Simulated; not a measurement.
# B8Os6Sc2, r2SCAN +U: a self-consistent calculation at fixed positions

Program: an electronic-structure code (development build), plane waves with its own PAW datasets. The cell is strained, with displaced atoms. It was generated, and needn't be a real material.

## Input

Lengths are in Å, energies in eV and positions fractional. Keys for the starting density, mixing and convergence are left out.

```yaml
crystal:
  lattice:
    - [3.068013, -0.002453, 0.034003]
    - [1.538911, -5.837727, -0.043273]
    - [-0.113165, -0.100337, -10.144542]
  atoms:
    - { symbol: B, position: [0.669757, 0.695538, 0.742956] }
    - { symbol: B, position: [0.361022, 0.284471, 0.260637] }
    - { symbol: Os, position: [0.174743, 0.610636, 0.386621] }
    - { symbol: Os, position: [0.753805, 0.430416, 0.893494] }
    - { symbol: Os, position: [0.780672, 0.396295, 0.607079] }
    - { symbol: Os, position: [0.170535, 0.608156, 0.094891] }
    - { symbol: B, position: [0.403321, 0.253713, 0.745558] }
    - { symbol: B, position: [0.63917, 0.739824, 0.234705] }
    - { symbol: Sc, position: [0.480722, 0.009155, 0.992578] }
    - { symbol: Sc, position: [0.491831, 0.003678, 0.497466] }
    - { symbol: B, position: [0.182784, 0.691294, 0.893885] }
    - { symbol: B, position: [0.844037, 0.304025, 0.395521] }
    - { symbol: B, position: [0.890127, 0.301101, 0.108178] }
    - { symbol: B, position: [0.132603, 0.682346, 0.612812] }
    - { symbol: Os, position: [0.004445, 0.994164, 0.744173] }
    - { symbol: Os, position: [0.997502, 0.023139, 0.244393] }
kpoints:
  mp_grid: { grid: [6, 3, 2], shift: [0.0, 0.0, 0.0] }
magnetization:
  spin_polarized: false
scf:
  occupations: { method: gaussian, width: 0.0812 }
  lower_state_search: "off"
hamiltonian:
  pseudopotentials: { kind: paw }
  xc: r2scan
  hubbard:
    projectors: all-electron-ortho-atomic
    sites: [{ species: Os, l: d, u_eff: 2.4 }]
basis:
  ecutwfc: 500
```

## Result

- Free energy: -73909.9890 eV per cell, -4619.3743 eV per atom (its zero depends on the PAW datasets)
- Energy extrapolated to zero smearing: -73909.9819 eV per cell
- Valence electrons: 142
- k-points at the start of the run: 20
- Spin: not polarised

Electrons near each atom are the smooth valence density's integral over a sphere (radii in Å: B 1.15, Os 1.40, Sc 1.40). The spheres may overlap, only waves up to 11 Å⁻¹ are summed, and the values aren't ionic charges.

| Atom | Electrons |
|---|---|
| B 1 | 3.04 |
| B 2 | 3.01 |
| Os 3 | 15.06 |
| Os 4 | 15.29 |
| Os 5 | 15.25 |
| Os 6 | 15.23 |
| B 7 | 3.18 |
| B 8 | 3.08 |
| Sc 9 | 9.62 |
| Sc 10 | 9.64 |
| B 11 | 3.24 |
| B 12 | 2.96 |
| B 13 | 2.97 |
| B 14 | 2.96 |
| Os 15 | 15.31 |
| Os 16 | 15.40 |

Eigenvalues of the Hubbard occupation matrices (for one spin):

- Os 3 5d: 0.60 0.66 0.68 0.72 0.80
- Os 4 5d: 0.58 0.68 0.69 0.72 0.78
- Os 5 5d: 0.60 0.66 0.69 0.71 0.78
- Os 6 5d: 0.57 0.68 0.69 0.71 0.81
- Os 15 5d: 0.54 0.62 0.68 0.78 0.87
- Os 16 5d: 0.56 0.63 0.68 0.76 0.86

Long-wave Fourier components of the smooth valence density, as its integral over the cell times exp(-iG·r), in electrons:

| h k l | d, Å | Re | Im |
|---|---|---|---|
| 0 0 1 | 10.141 | 0.98 | 0.84 |
| 0 1 0 | 5.836 | -3.65 | 0.86 |
| 0 1 1 | 5.103 | 9.06 | 0.86 |
| 0 0 2 | 5.071 | -2.84 | -0.50 |
| 0 1 -1 | 5.014 | -12.7 | 3.88 |
| 0 1 2 | 3.866 | -17.5 | -0.58 |
| 0 1 -2 | 3.790 | -13.1 | 3.78 |
| 0 0 3 | 3.380 | 3.62 | 0.36 |
| 1 1 0 | 2.968 | 16.3 | -0.20 |
| 1 0 0 | 2.965 | 16.0 | 0.93 |
| 0 1 3 | 2.951 | 13.9 | -0.03 |
| 0 2 0 | 2.918 | 32.5 | -5.64 |
| 0 1 -3 | 2.900 | -17.6 | 1.41 |
| 1 0 -1 | 2.867 | 16.9 | 3.21 |

This state isn't known to be the ground state.
